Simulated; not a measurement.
# TaO2, r2SCAN: a self-consistent calculation at fixed positions

Program: an electronic-structure code (development build), plane waves with its own PAW datasets. The cell is a known structure type with other elements put in, at an estimated volume. It was generated, and needn't be a real material.

## Input

Lengths are in Å, energies in eV and positions fractional. Keys for the starting density, mixing and convergence are left out.

```yaml
crystal:
  lattice:
    - [0.0, 2.481939, 2.481939]
    - [2.481939, 0.0, 2.481939]
    - [2.481939, 2.481939, 0.0]
  atoms:
    - { symbol: Ta, position: [0.0, 0.0, 0.0] }
    - { symbol: O, position: [0.25, 0.25, 0.25] }
    - { symbol: O, position: [0.75, 0.75, 0.75] }
kpoints:
  mp_grid: { grid: [6, 6, 6], shift: [0.0, 0.0, 0.0] }
magnetization:
  spin_polarized: false
scf:
  occupations: { method: fermi_dirac }
  lower_state_search: "off"
hamiltonian:
  pseudopotentials: { kind: paw }
  xc: r2scan
basis:
  ecutwfc: 500
```

## Result

- Free energy: -11083.9053 eV per cell, -3694.6351 eV per atom (its zero depends on the PAW datasets)
- Energy extrapolated to zero smearing: -11083.8442 eV per cell
- Valence electrons: 25
- k-points at the start of the run: 16
- Spin: not polarised

Electrons near each atom are the smooth valence density's integral over a sphere (radii in Å: Ta 1.40, O 0.95). The spheres may overlap, only waves up to 11 Å⁻¹ are summed, and the values aren't ionic charges.

| Atom | Electrons |
|---|---|
| Ta 1 | 11.38 |
| O 2 | 5.87 |
| O 3 | 5.87 |

Long-wave Fourier components of the smooth valence density, as the integral over the cell of the density times exp(-iG·r), in electrons:

| h k l | d, Å | Re | Im |
|---|---|---|---|
| 0 1 0 | 2.866 | 6.16 | 0.00 |
| 1 0 0 | 2.866 | 6.16 | 0.00 |
| 0 0 1 | 2.866 | 6.16 | 0.00 |
| 1 1 1 | 2.866 | 6.16 | 0.00 |
| 1 1 0 | 2.482 | -2.77 | 0.00 |
| 0 1 1 | 2.482 | -2.77 | 0.00 |
| 1 0 1 | 2.482 | -2.77 | 0.00 |
| 1 2 1 | 1.755 | 7.60 | 0.00 |
| 1 -1 0 | 1.755 | 7.60 | 0.00 |
| 2 1 1 | 1.755 | 7.60 | 0.00 |
| 0 1 -1 | 1.755 | 7.60 | 0.00 |
| 1 0 -1 | 1.755 | 7.60 | 0.00 |
| 1 1 2 | 1.755 | 7.60 | 0.00 |
| 0 2 1 | 1.497 | 1.56 | 0.00 |

This state isn't known to be the ground state.
